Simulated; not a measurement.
# SnNiMn, PBE: a self-consistent calculation at fixed positions

Program: an electronic-structure code (development build), plane waves with its own PAW datasets. The cell is a known structure type with other elements put in, then strained and with its atoms displaced. It was generated, and needn't be a real material.

## Input

Lengths are in Å, energies in eV and positions fractional. Keys for the starting density, mixing and convergence are left out.

```yaml
crystal:
  lattice:
    - [0.122124, 3.010308, 3.126962]
    - [3.169588, 0.086314, 3.162773]
    - [3.209883, 3.086413, 0.046018]
  atoms:
    - { symbol: Sn, position: [0.948156, 0.154404, 0.966222] }
    - { symbol: Ni, position: [0.470312, 0.531525, 0.469321] }
    - { symbol: Mn, position: [0.265946, 0.265156, 0.182725] }
kpoints:
  mp_grid: { grid: [5, 5, 5], shift: [0.0, 0.0, 0.0] }
magnetization:
  spin_polarized: false
scf:
  occupations: { method: fermi_dirac, width: 0.0643 }
  lower_state_search: "off"
hamiltonian:
  pseudopotentials: { kind: paw }
  xc: pbe
basis:
  ecutwfc: 420
```

## Result

- Free energy: -15760.3085 eV per cell, -5253.4362 eV per atom (its zero depends on the PAW datasets)
- Energy extrapolated to zero smearing: -15760.2520 eV per cell
- Valence electrons: 47
- k-points at the start of the run: 63
- Spin: not polarised

Electrons near each atom are the smooth valence density's integral over a sphere (radii in Å: Sn 1.40, Ni 1.38, Mn 1.40). The spheres may overlap, only waves up to 11 Å⁻¹ are summed, and the values aren't ionic charges.

| Atom | Electrons |
|---|---|
| Sn 1 | 12.39 |
| Ni 2 | 17.35 |
| Mn 3 | 14.56 |

Long-wave Fourier components of the smooth valence density, as its integral over the cell times exp(-iG·r), in electrons:

| h k l | d, Å | Re | Im |
|---|---|---|---|
| 1 1 1 | 3.658 | -8.59 | 4.61 |
| 0 0 1 | 3.589 | -0.51 | -11.3 |
| 0 1 0 | 3.522 | -10.1 | -16.1 |
| 1 0 0 | 3.470 | -6.75 | -10.9 |
| 0 1 1 | 3.124 | 9.84 | -9.36 |
| 1 1 0 | 3.121 | 10.1 | -3.12 |
| 1 0 1 | 3.002 | 9.72 | 5.89 |
| 1 2 1 | 2.237 | 20.7 | -5.02 |
| 1 1 2 | 2.224 | 22.9 | 7.86 |
| 1 0 -1 | 2.180 | 24.0 | -3.48 |
| 2 1 1 | 2.166 | 24.0 | 4.42 |
| 0 1 -1 | 2.161 | 19.6 | -13.7 |
| 1 -1 0 | 2.110 | 19.6 | 9.48 |
| 1 2 2 | 1.920 | -4.29 | -12.4 |

This state isn't known to be the ground state.
